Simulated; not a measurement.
# SnLa3, PBE: a self-consistent calculation at fixed positions

Program: an electronic-structure code (development build), plane waves with its own PAW datasets. The cell matches entry 1523787 of the Crystallography Open Database, at 0.993 times its volume per atom.

## Input

Lengths are in Å, energies in eV and positions fractional. Keys for the starting density, mixing and convergence are left out.

```yaml
crystal:
  lattice:
    - [5.113668, 0.0, 0.0]
    - [0.0, 5.113668, 0.0]
    - [0.0, 0.0, 5.113668]
  atoms:
    - { symbol: Sn, position: [0.0, 0.0, 0.0] }
    - { symbol: La, position: [0.0, 0.5, 0.5] }
    - { symbol: La, position: [0.5, 0.0, 0.5] }
    - { symbol: La, position: [0.5, 0.5, 0.0] }
kpoints:
  mp_grid: { grid: [4, 4, 4], shift: [0.0, 0.0, 0.0] }
magnetization:
  spin_polarized: false
scf:
  occupations: { method: fermi_dirac }
  lower_state_search: "off"
hamiltonian:
  pseudopotentials: { kind: paw }
  xc: pbe
basis:
  ecutwfc: 420
```

## Result

- Free energy: -24776.4665 eV per cell, -6194.1166 eV per atom (its zero depends on the PAW datasets)
- Energy extrapolated to zero smearing: -24776.3680 eV per cell
- Valence electrons: 47
- k-points at the start of the run: 10
- Spin: not polarised

Electrons near each atom are the smooth valence density's integral over a sphere (radii in Å: Sn 1.40, La 1.40). The spheres may overlap, only waves up to 11 Å⁻¹ are summed, and the values aren't ionic charges.

| Atom | Electrons |
|---|---|
| Sn 1 | 12.23 |
| La 2 | 8.28 |
| La 3 | 8.28 |
| La 4 | 8.28 |

Long-wave Fourier components of the smooth valence density, as its integral over the cell times exp(-iG·r), in electrons:

| h k l | d, Å | Re | Im |
|---|---|---|---|
| 0 0 1 | 5.114 | 3.91 | 0.00 |
| 0 1 0 | 5.114 | 3.91 | 0.00 |
| 1 0 0 | 5.114 | 3.91 | 0.00 |
| 0 1 1 | 3.616 | 4.28 | 0.00 |
| 0 1 -1 | 3.616 | 4.28 | 0.00 |
| 1 0 1 | 3.616 | 4.28 | 0.00 |
| 1 0 -1 | 3.616 | 4.28 | 0.00 |
| 1 1 0 | 3.616 | 4.28 | 0.00 |
| 1 -1 0 | 3.616 | 4.28 | 0.00 |
| 1 1 1 | 2.952 | 19.5 | 0.00 |
| 1 1 -1 | 2.952 | 19.5 | 0.00 |
| 1 -1 1 | 2.952 | 19.5 | 0.00 |
| 1 -1 -1 | 2.952 | 19.5 | 0.00 |
| 0 0 2 | 2.557 | 15.6 | 0.00 |

This state isn't known to be the ground state.
